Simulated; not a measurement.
# Gd2As2Mn2F2, PBE: a self-consistent calculation at fixed positions

Program: an electronic-structure code (development build), plane waves with its own PAW datasets. The cell is a known structure type with other elements put in, then strained and with its atoms displaced. It was generated, and needn't be a real material.

## Input

Lengths are in Å, energies in eV and positions fractional. Keys for the starting density, mixing and convergence are left out.

```yaml
crystal:
  lattice:
    - [3.99744, -0.167103, -0.059945]
    - [-0.167103, 4.108127, 0.06834]
    - [-0.132094, 0.150592, 8.683011]
  atoms:
    - { symbol: Gd, position: [0.474028, 0.004796, 0.338258] }
    - { symbol: Gd, position: [0.005637, 0.507562, 0.662206] }
    - { symbol: As, position: [0.997604, 0.513844, 0.164688] }
    - { symbol: As, position: [0.500178, 0.013011, 0.837483] }
    - { symbol: Mn, position: [0.967028, 0.016855, 0.992103] }
    - { symbol: Mn, position: [0.497314, 0.484737, 0.990207] }
    - { symbol: F, position: [0.53417, 0.504434, 0.514417] }
    - { symbol: F, position: [0.993748, 0.99293, 0.498459] }
kpoints:
  mp_grid: { grid: [5, 5, 2], shift: [0.0, 0.5, 0.0] }
magnetization:
  spin_polarized: false
scf:
  occupations: { method: fermi_dirac }
  lower_state_search: "off"
hamiltonian:
  pseudopotentials: { kind: paw }
  xc: pbe
basis:
  ecutwfc: 420
```

## Result

- Free energy: -37784.9293 eV per cell, -4723.1162 eV per atom (its zero depends on the PAW datasets)
- Energy extrapolated to zero smearing: -37783.9671 eV per cell
- Valence electrons: 110
- k-points at the start of the run: 26
- Spin: not polarised

Electrons near each atom are the smooth valence density's integral over a sphere (radii in Å: Gd 1.40, As 1.40, Mn 1.40, F 0.96). The spheres may overlap, only waves up to 11 Å⁻¹ are summed, and the values aren't ionic charges.

| Atom | Electrons |
|---|---|
| Gd 1 | 15.79 |
| Gd 2 | 15.83 |
| As 3 | 14.22 |
| As 4 | 14.40 |
| Mn 5 | 14.62 |
| Mn 6 | 14.57 |
| F 7 | 6.73 |
| F 8 | 6.72 |

Long-wave Fourier components of the smooth valence density, as its integral over the cell times exp(-iG·r), in electrons:

| h k l | d, Å | Re | Im |
|---|---|---|---|
| 0 0 1 | 8.677 | 12.3 | 2.07 |
| 0 0 2 | 4.338 | 13.5 | 1.95 |
| 0 1 0 | 4.096 | -0.01 | -1.74 |
| 1 0 0 | 3.986 | 0.05 | 1.46 |
| 0 1 1 | 3.751 | 1.04 | -5.20 |
| 1 0 -1 | 3.662 | 0.82 | 1.53 |
| 0 1 -1 | 3.659 | -0.87 | -0.66 |
| 1 0 1 | 3.584 | -1.97 | 2.51 |
| 0 1 2 | 3.027 | 2.92 | 35.8 |
| 1 -1 0 | 2.981 | -9.84 | -2.65 |
| 1 0 -2 | 2.977 | -1.67 | 39.7 |
| 0 1 -2 | 2.932 | -2.05 | -38.6 |
| 1 0 2 | 2.895 | 0.95 | -30.5 |
| 0 0 3 | 2.892 | 10.3 | 4.99 |

This state isn't known to be the ground state.
